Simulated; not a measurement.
# AgSbLi2, r2SCAN: a self-consistent calculation at fixed positions

Program: an electronic-structure code (development build), plane waves with its own PAW datasets. The cell matches entry 1509445 of the Crystallography Open Database, at 0.971 times its volume per atom.

## Input

Lengths are in Å, energies in eV and positions fractional. Keys for the starting density, mixing and convergence are left out.

```yaml
crystal:
  lattice:
    - [0.0, 3.25977, 3.25977]
    - [3.25977, 0.0, 3.25977]
    - [3.25977, 3.25977, 0.0]
  atoms:
    - { symbol: Ag, position: [0.75, 0.75, 0.75] }
    - { symbol: Sb, position: [0.0, 0.0, 0.0] }
    - { symbol: Li, position: [0.25, 0.25, 0.25] }
    - { symbol: Li, position: [0.5, 0.5, 0.5] }
kpoints:
  mp_grid: { grid: [5, 5, 5], shift: [0.0, 0.0, 0.0] }
magnetization:
  spin_polarized: false
scf:
  occupations: { method: gaussian, width: 0.1484 }
  lower_state_search: "off"
hamiltonian:
  pseudopotentials: { kind: paw }
  xc: r2scan
basis:
  ecutwfc: 500
```

## Result

- Free energy: -14515.2963 eV per cell, -3628.8241 eV per atom (its zero depends on the PAW datasets)
- Energy extrapolated to zero smearing: -14515.2963 eV per cell
- Valence electrons: 40
- k-points at the start of the run: 10
- Spin: not polarised

Electrons near each atom are the smooth valence density's integral over a sphere (radii in Å: Ag 1.40, Sb 1.40, Li 1.40). The spheres may overlap, only waves up to 11 Å⁻¹ are summed, and the values aren't ionic charges.

| Atom | Electrons |
|---|---|
| Ag 1 | 18.18 |
| Sb 2 | 13.26 |
| Li 3 | 2.72 |
| Li 4 | 2.61 |

Long-wave Fourier components of the smooth valence density, as its integral over the cell times exp(-iG·r), in electrons:

| h k l | d, Å | Re | Im |
|---|---|---|---|
| 1 1 1 | 3.764 | 8.49 | -12.4 |
| 0 0 1 | 3.764 | 8.49 | 12.4 |
| 0 1 0 | 3.764 | 8.49 | 12.4 |
| 1 0 0 | 3.764 | 8.49 | 12.4 |
| 0 1 1 | 3.260 | -3.87 | 0.00 |
| 1 0 1 | 3.260 | -3.87 | 0.00 |
| 1 1 0 | 3.260 | -3.87 | 0.00 |
| 1 2 1 | 2.305 | 19.9 | 0.00 |
| 2 1 1 | 2.305 | 19.9 | 0.00 |
| 0 1 -1 | 2.305 | 19.9 | 0.00 |
| 1 0 -1 | 2.305 | 19.9 | 0.00 |
| 1 1 2 | 2.305 | 19.9 | 0.00 |
| 1 -1 0 | 2.305 | 19.9 | 0.00 |
| 1 1 -1 | 1.966 | 4.19 | 6.66 |

This state isn't known to be the ground state.
